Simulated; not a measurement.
# Rh3Pa, PBE +U with spin-orbit coupling: a self-consistent calculation at fixed positions

Program: an electronic-structure code (development build), plane waves with its own PAW datasets. The cell is strained, with displaced atoms. It was generated, and needn't be a real material.

## Input

Lengths are in Å, energies in eV and positions fractional. Keys for the starting density, mixing and convergence are left out.

```yaml
crystal:
  lattice:
    - [4.036555, 0.004743, 0.008292]
    - [0.004743, 4.037984, -0.007514]
    - [0.008292, -0.007514, 4.050946]
  atoms:
    - { symbol: Rh, position: [0.010549, 0.498661, 0.508306], spin: 1, spin_axis: [0.00205, -0.00185, 1.0] }
    - { symbol: Rh, position: [0.489771, 0.989881, 0.500894], spin: 1, spin_axis: [0.00205, -0.00185, 1.0] }
    - { symbol: Rh, position: [0.506587, 0.480045, 0.017358], spin: 1, spin_axis: [0.00205, -0.00185, 1.0] }
    - { symbol: Pa, position: [0.989611, 0.99566, 0.006065] }
kpoints:
  mp_grid: { grid: [5, 5, 5], shift: [0.5, 0.5, 0.0] }
magnetization:
  noncollinear: true
  spin_orbit: true
scf:
  occupations: { method: fermi_dirac, width: 0.0465 }
hamiltonian:
  pseudopotentials: { kind: paw_fr }
  xc: pbe
  hubbard:
    projectors: all-electron-ortho-atomic
    sites: [{ species: Rh, l: d, u_eff: 2.25 }]
basis:
  ecutwfc: 420
```

## Result

- Free energy: -32939.5711 eV per cell, -8234.8928 eV per atom (its zero depends on the PAW datasets)
- Energy extrapolated to zero smearing: -32939.5573 eV per cell
- Valence electrons: 64
- k-points at the start of the run: 125
- Spin: spinor wavefunctions
- Total spin moment of the cell: about (0.0, 0.0, 0.4) μB

Electrons near each atom are the smooth valence density's integral over a sphere (radii in Å: Rh 1.40, Pa 1.40). The spheres may overlap, only waves up to 11 Å⁻¹ are summed, and the values aren't ionic charges. The spin moments are the program's own, under a smooth weight round each atom that overlaps its neighbours', so an atom can show some of a neighbour's spin and they needn't add up to the total.

| Atom | Electrons | Spin moment (x, y, z), μB |
|---|---|---|
| Rh 1 | 16.45 | 0.00, 0.00, 0.15 |
| Rh 2 | 16.45 | 0.00, 0.00, 0.15 |
| Rh 3 | 16.46 | 0.00, 0.00, 0.17 |
| Pa 4 | 9.87 | 0.00, 0.00, -0.06 |

Eigenvalues of the Hubbard occupation matrices (spin and orbital together):

- Rh 1 4d: 0.74 0.75 0.80 0.81 0.82 0.83 0.87 0.87 0.89 0.89
- Rh 2 4d: 0.74 0.75 0.80 0.81 0.82 0.83 0.87 0.87 0.89 0.89
- Rh 3 4d: 0.74 0.76 0.80 0.81 0.83 0.83 0.86 0.87 0.89 0.90

Long-wave Fourier components of the smooth valence density, as its integral over the cell times exp(-iG·r), in electrons:

| h k l | d, Å | Re | Im |
|---|---|---|---|
| 0 0 1 | 4.051 | -5.98 | -0.94 |
| 0 1 0 | 4.038 | -5.84 | -0.73 |
| 1 0 0 | 4.037 | -5.93 | -0.69 |
| 1 0 1 | 2.865 | -5.89 | 3.50 |
| 0 1 -1 | 2.865 | -5.78 | -2.21 |
| 1 1 0 | 2.858 | -6.00 | 0.54 |
| 0 1 1 | 2.854 | -6.05 | -1.28 |
| 1 0 -1 | 2.853 | -6.08 | 0.62 |
| 1 -1 0 | 2.851 | -6.16 | -0.80 |
| 1 -1 1 | 2.338 | 27.1 | -3.35 |
| 1 1 1 | 2.336 | 27.3 | 0.04 |
| 1 1 -1 | 2.335 | 27.2 | 2.98 |
| 1 -1 -1 | 2.326 | 27.3 | -0.41 |
| 0 0 2 | 2.025 | 21.9 | -2.39 |

This state isn't known to be the ground state.
